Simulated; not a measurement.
# Zr4Cu2S8, PBE: a self-consistent calculation at fixed positions

Program: an electronic-structure code (development build), plane waves with its own PAW datasets. The cell is disordered. It was generated, and needn't be a real material.

## Input

Lengths are in Å, energies in eV and positions fractional. Keys for the starting density, mixing and convergence are left out.

```yaml
crystal:
  lattice:
    - [5.822697, 0.002125, -1.014029]
    - [-0.810803, 6.910178, 0.157902]
    - [-0.1676, 0.176103, 7.802368]
  atoms:
    - { symbol: Zr, position: [0.258169, 0.932985, 0.523523] }
    - { symbol: Zr, position: [0.114403, 0.392812, 0.598467] }
    - { symbol: Zr, position: [0.802665, 0.560594, 0.217707] }
    - { symbol: Zr, position: [0.115467, 0.263705, 0.047318] }
    - { symbol: Cu, position: [0.688769, 0.946104, 0.014999] }
    - { symbol: Cu, position: [0.642548, 0.135721, 0.322296] }
    - { symbol: S, position: [0.373786, 0.636433, 0.975633] }
    - { symbol: S, position: [0.757649, 0.813826, 0.495205] }
    - { symbol: S, position: [0.548486, 0.64489, 0.712712] }
    - { symbol: S, position: [0.312209, 0.56875, 0.300843] }
    - { symbol: S, position: [0.600626, 0.269139, 0.63159] }
    - { symbol: S, position: [0.890279, 0.036273, 0.740648] }
    - { symbol: S, position: [0.948553, 0.629525, 0.877936] }
    - { symbol: S, position: [0.296855, 0.893469, 0.156624] }
kpoints:
  mp_grid: { grid: [3, 3, 3], shift: [0.0, 0.5, 0.0] }
magnetization:
  spin_polarized: false
scf:
  occupations: { method: gaussian, width: 0.0472 }
  lower_state_search: "off"
hamiltonian:
  pseudopotentials: { kind: paw }
  xc: pbe
basis:
  ecutwfc: 420
```

## Result

- Free energy: -37200.3726 eV per cell, -2657.1695 eV per atom (its zero depends on the PAW datasets)
- Energy extrapolated to zero smearing: -37200.3655 eV per cell
- Valence electrons: 134
- k-points at the start of the run: 14
- Spin: not polarised

Electrons near each atom are the smooth valence density's integral over a sphere (radii in Å: Zr 1.40, Cu 1.40, S 1.32). The spheres may overlap, only waves up to 11 Å⁻¹ are summed, and the values aren't ionic charges.

| Atom | Electrons |
|---|---|
| Zr 1 | 9.65 |
| Zr 2 | 9.70 |
| Zr 3 | 9.71 |
| Zr 4 | 9.69 |
| Cu 5 | 18.11 |
| Cu 6 | 18.14 |
| S 7 | 5.26 |
| S 8 | 5.24 |
| S 9 | 5.20 |
| S 10 | 5.23 |
| S 11 | 5.12 |
| S 12 | 5.19 |
| S 13 | 5.16 |
| S 14 | 5.22 |

Long-wave Fourier components of the smooth valence density, as its integral over the cell times exp(-iG·r), in electrons:

| h k l | d, Å | Re | Im |
|---|---|---|---|
| 0 0 1 | 7.657 | 3.19 | -14.6 |
| 0 1 0 | 6.908 | 15.5 | -0.77 |
| 1 0 0 | 5.764 | -7.10 | 18.1 |
| 0 1 1 | 5.196 | -1.87 | 2.68 |
| 1 0 -1 | 5.089 | -7.72 | -1.37 |
| 0 1 -1 | 5.066 | 8.98 | 15.8 |
| 1 -1 0 | 4.690 | -15.3 | 22.5 |
| 1 -1 -1 | 4.343 | 15.6 | 2.77 |
| 1 0 1 | 4.237 | 13.4 | 20.0 |
| 1 1 0 | 4.201 | -15.2 | 13.2 |
| 1 1 -1 | 3.889 | -19.4 | -0.86 |
| 0 0 2 | 3.829 | 10.5 | -8.33 |
| 1 -1 1 | 3.726 | 3.40 | 35.7 |
| 1 0 -2 | 3.509 | 15.8 | -0.64 |

This state isn't known to be the ground state.
